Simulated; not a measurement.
# Sc2Ni2, PBE: a self-consistent calculation at fixed positions

Program: an electronic-structure code (development build), plane waves with its own PAW datasets. The cell is a known structure type with other elements put in, at an estimated volume. It was generated, and needn't be a real material.

## Input

Lengths are in Å, energies in eV and positions fractional. Keys for the starting density, mixing and convergence are left out.

```yaml
crystal:
  lattice:
    - [3.098365, 0.0, 0.0]
    - [0.0, 6.19673, 0.0]
    - [0.0, 0.0, 3.098365]
  atoms:
    - { symbol: Sc, position: [0.5, 0.25, 0.5] }
    - { symbol: Ni, position: [0.0, 0.0, 0.0], spin: 1.97, spin_axis: [0.0, 0.0, 1.0] }
    - { symbol: Sc, position: [0.5, 0.75, 0.5] }
    - { symbol: Ni, position: [0.0, 0.5, 0.0], spin: 1.97, spin_axis: [0.68359, 0.0, -0.72987] }
kpoints:
  mp_grid: { grid: [6, 3, 6], shift: [0.5, 0.5, 0.5] }
magnetization:
  noncollinear: true
  spin_orbit: false
scf:
  occupations: { method: fermi_dirac }
hamiltonian:
  pseudopotentials: { kind: paw }
  xc: pbe
basis:
  ecutwfc: 420
```

## Result

The moments were held by a constraint that the input above leaves out: spin_locking {"lock_directions": true}.

- Free energy: -15952.9423 eV per cell, -3988.2356 eV per atom (its zero depends on the PAW datasets)
- Energy extrapolated to zero smearing: -15952.8599 eV per cell
- Valence electrons: 58
- k-points at the start of the run: 12
- Spin: spinor wavefunctions, with every site's spin moment under 0.01 μB

Electrons near each atom are the smooth valence density's integral over a sphere (radii in Å: Sc 1.40, Ni 1.38). The spheres may overlap, only waves up to 11 Å⁻¹ are summed, and the values aren't ionic charges.

| Atom | Electrons |
|---|---|
| Sc 1 | 9.71 |
| Ni 2 | 17.79 |
| Sc 3 | 9.71 |
| Ni 4 | 17.79 |

Long-wave Fourier components of the smooth valence density, as its integral over the cell times exp(-iG·r), in electrons:

| h k l | d, Å | Re | Im |
|---|---|---|---|
| 0 0 1 | 3.098 | 14.7 | 0.00 |
| 0 2 0 | 3.098 | 14.7 | 0.00 |
| 1 0 0 | 3.098 | 14.7 | 0.00 |
| 0 2 1 | 2.191 | 31.6 | 0.00 |
| 0 2 -1 | 2.191 | 31.6 | 0.00 |
| 1 0 1 | 2.191 | 31.6 | 0.00 |
| 1 0 -1 | 2.191 | 31.6 | 0.00 |
| 1 2 0 | 2.191 | 31.6 | 0.00 |
| 1 -2 0 | 2.191 | 31.6 | 0.00 |
| 1 2 1 | 1.789 | 11.9 | 0.00 |
| 1 2 -1 | 1.789 | 11.9 | 0.00 |
| 1 -2 1 | 1.789 | 11.9 | 0.00 |
| 1 -2 -1 | 1.789 | 11.9 | 0.00 |
| 0 0 2 | 1.549 | 21.4 | 0.00 |
